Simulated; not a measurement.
# Pb2S2, PBE: a self-consistent calculation at fixed positions

Program: an electronic-structure code (development build), plane waves with its own PAW datasets. The cell is strained, with displaced atoms. It was generated, and needn't be a real material.

## Input

Lengths are in Å, energies in eV and positions fractional. Keys for the starting density, mixing and convergence are left out.

```yaml
crystal:
  lattice:
    - [-2.892265, 0.021701, 2.893925]
    - [2.877156, 0.030507, 2.878817]
    - [0.008806, 5.737901, 0.052207]
  atoms:
    - { symbol: Pb, position: [0.014606, 0.994552, 0.986553] }
    - { symbol: Pb, position: [0.488276, 0.443246, 0.475424] }
    - { symbol: S, position: [0.99208, 0.996856, 0.497993] }
    - { symbol: S, position: [0.528905, 0.513349, 0.991719] }
kpoints:
  mp_grid: { grid: [5, 5, 3], shift: [0.0, 0.0, 0.0] }
magnetization:
  spin_polarized: false
scf:
  occupations: { method: gaussian, width: 0.1407 }
  lower_state_search: "off"
hamiltonian:
  pseudopotentials: { kind: paw }
  xc: pbe
basis:
  ecutwfc: 420
```

## Result

- Free energy: -25618.8249 eV per cell, -6404.7062 eV per atom (its zero depends on the PAW datasets)
- Energy extrapolated to zero smearing: -25618.8249 eV per cell
- Valence electrons: 40
- k-points at the start of the run: 38
- Spin: not polarised

Electrons near each atom are the smooth valence density's integral over a sphere (radii in Å: Pb 1.40, S 1.32). The spheres may overlap, only waves up to 11 Å⁻¹ are summed, and the values aren't ionic charges.

| Atom | Electrons |
|---|---|
| Pb 1 | 11.94 |
| Pb 2 | 11.96 |
| S 3 | 5.33 |
| S 4 | 5.32 |

Long-wave Fourier components of the smooth valence density, as its integral over the cell times exp(-iG·r), in electrons:

| h k l | d, Å | Re | Im |
|---|---|---|---|
| 0 0 1 | 5.737 | 0.08 | -0.59 |
| 1 0 0 | 4.091 | 0.04 | -0.69 |
| 0 1 0 | 4.070 | 0.59 | -2.60 |
| 1 0 1 | 3.348 | 10.1 | 2.01 |
| 0 1 1 | 3.343 | 9.15 | 4.99 |
| 1 0 -1 | 3.314 | 10.1 | -1.49 |
| 0 1 -1 | 3.296 | 10.0 | 1.61 |
| 1 1 0 | 2.886 | 18.6 | 2.04 |
| 1 -1 0 | 2.885 | 19.0 | -3.04 |
| 0 0 2 | 2.869 | 18.7 | 3.64 |
| 1 1 1 | 2.597 | 1.00 | -3.91 |
| 1 -1 -1 | 2.580 | 0.42 | 1.02 |
| 1 -1 1 | 2.574 | 0.04 | 0.34 |
| 1 1 -1 | 2.560 | 0.08 | -3.26 |

This state isn't known to be the ground state.
